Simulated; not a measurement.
# P3IrLi, LDA with spin-orbit coupling: a self-consistent calculation at fixed positions

Program: an electronic-structure code (development build), plane waves with its own PAW datasets. The cell is a crystal's, with a point defect. It was generated, and needn't be a real material.

## Input

Lengths are in Å, energies in eV and positions fractional. Keys for the starting density, mixing and convergence are left out.

```yaml
crystal:
  lattice:
    - [-0.009711, 3.616915, 0.015935]
    - [3.571628, -0.009711, 0.002482]
    - [1.777006, 1.778218, -5.746253]
  atoms:
    - { symbol: P, position: [0.361872, 0.357807, 0.286181] }
    - { symbol: P, position: [0.638864, 0.676978, 0.702789] }
    - { symbol: Ir, position: [0.759737, 0.220294, 0.505618] }
    - { symbol: Li, position: [0.246375, 0.731383, 0.498896] }
    - { symbol: P, position: [0.003225, 0.000987, 0.990935] }
kpoints:
  mp_grid: { grid: [5, 5, 3], shift: [0.5, 0.5, 0.5] }
magnetization:
  noncollinear: true
  spin_orbit: true
scf:
  occupations: { method: cold, width: 0.1644 }
hamiltonian:
  pseudopotentials: { kind: paw_fr }
  xc: lda
basis:
  ecutwfc: 420
```

## Result

- Free energy: -14070.5744 eV per cell, -2814.1149 eV per atom (its zero depends on the PAW datasets)
- Energy extrapolated to zero smearing: -14070.5726 eV per cell
- Valence electrons: 35
- k-points at the start of the run: 38
- Spin: spinor wavefunctions, with every site's spin moment under 0.01 μB

Electrons near each atom are the smooth valence density's integral over a sphere (radii in Å: P 1.39, Ir 1.40, Li 1.40). The spheres may overlap, only waves up to 11 Å⁻¹ are summed, and the values aren't ionic charges.

| Atom | Electrons |
|---|---|
| P 1 | 5.07 |
| P 2 | 5.67 |
| Ir 3 | 16.94 |
| Li 4 | 4.34 |
| P 5 | 3.85 |

Long-wave Fourier components of the smooth valence density, as its integral over the cell times exp(-iG·r), in electrons:

| h k l | d, Å | Re | Im |
|---|---|---|---|
| 0 0 1 | 5.755 | -15.3 | 0.63 |
| 1 0 0 | 3.459 | -0.03 | 9.10 |
| 1 0 1 | 3.442 | -1.57 | -9.08 |
| 0 1 0 | 3.413 | 1.61 | -8.63 |
| 0 1 1 | 3.410 | -2.32 | 9.28 |
| 0 0 2 | 2.878 | 10.2 | -0.68 |
| 1 0 -1 | 2.643 | 3.26 | -7.09 |
| 1 0 2 | 2.620 | 4.72 | 7.05 |
| 0 1 -1 | 2.616 | 1.70 | 6.16 |
| 0 1 2 | 2.612 | 4.12 | -6.76 |
| 1 -1 0 | 2.548 | -6.50 | 2.49 |
| 1 1 1 | 2.534 | -6.69 | -1.20 |
| 1 -1 -1 | 2.334 | 9.26 | -1.85 |
| 1 1 0 | 2.326 | 9.02 | 1.23 |

This state isn't known to be the ground state.
